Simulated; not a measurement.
# Yb2Mn4Sb4, PBE: a self-consistent calculation at fixed positions

Program: an electronic-structure code (development build), plane waves with its own PAW datasets. The cell is strained, with displaced atoms. It was generated, and needn't be a real material.

## Input

Lengths are in Å, energies in eV and positions fractional. Keys for the starting density, mixing and convergence are left out.

```yaml
crystal:
  lattice:
    - [6.786482, 3.927358, -0.020944]
    - [-2.267263, 3.936195, 0.00286]
    - [4.507293, -0.010291, 7.467652]
  atoms:
    - { symbol: Yb, position: [0.008391, 0.947546, 0.991132] }
    - { symbol: Yb, position: [0.455419, 0.501087, 0.029064] }
    - { symbol: Mn, position: [0.33632, 0.249232, 0.621426] }
    - { symbol: Mn, position: [0.849181, 0.849452, 0.610261] }
    - { symbol: Mn, position: [0.168192, 0.102646, 0.353347] }
    - { symbol: Mn, position: [0.626698, 0.671984, 0.417417] }
    - { symbol: Sb, position: [0.071695, 0.662436, 0.223246] }
    - { symbol: Sb, position: [0.516166, 0.112794, 0.285346] }
    - { symbol: Sb, position: [0.43139, 0.817623, 0.758804] }
    - { symbol: Sb, position: [0.88094, 0.407396, 0.772208] }
kpoints:
  mp_grid: { grid: [3, 4, 3], shift: [0.5, 0.5, 0.0] }
magnetization:
  spin_polarized: false
scf:
  occupations: { method: fermi_dirac }
  lower_state_search: "off"
hamiltonian:
  pseudopotentials: { kind: paw }
  xc: pbe
basis:
  ecutwfc: 420
```

## Result

- Free energy: -69117.5806 eV per cell, -6911.7581 eV per atom (its zero depends on the PAW datasets)
- Energy extrapolated to zero smearing: -69117.1421 eV per cell
- Valence electrons: 168
- k-points at the start of the run: 18
- Spin: not polarised

Electrons near each atom are the smooth valence density's integral over a sphere (radii in Å: Yb 1.40, Mn 1.40, Sb 1.40). The spheres may overlap, only waves up to 11 Å⁻¹ are summed, and the values aren't ionic charges.

| Atom | Electrons |
|---|---|
| Yb 1 | 21.99 |
| Yb 2 | 22.06 |
| Mn 3 | 14.13 |
| Mn 4 | 14.07 |
| Mn 5 | 14.36 |
| Mn 6 | 14.10 |
| Sb 7 | 13.37 |
| Sb 8 | 13.25 |
| Sb 9 | 13.22 |
| Sb 10 | 13.13 |

Long-wave Fourier components of the smooth valence density, as its integral over the cell times exp(-iG·r), in electrons:

| h k l | d, Å | Re | Im |
|---|---|---|---|
| 0 0 1 | 7.479 | 4.25 | -1.90 |
| 1 0 0 | 6.960 | -4.75 | -11.0 |
| 1 0 1 | 6.929 | -2.58 | -5.50 |
| 0 1 0 | 4.348 | 8.25 | 14.1 |
| 0 1 -1 | 4.345 | -10.9 | 8.75 |
| 1 0 -1 | 4.218 | 19.5 | -10.8 |
| 1 0 2 | 4.197 | -3.83 | 3.13 |
| 1 1 0 | 3.934 | 6.04 | 1.71 |
| 1 -1 1 | 3.927 | -13.0 | 0.10 |
| 2 0 1 | 3.920 | -11.4 | -3.10 |
| 0 0 2 | 3.740 | 1.21 | -1.32 |
| 1 1 -1 | 3.484 | 36.5 | 14.3 |
| 1 -1 0 | 3.482 | 41.5 | -15.1 |
| 2 0 0 | 3.480 | 40.7 | 14.9 |

This state isn't known to be the ground state.
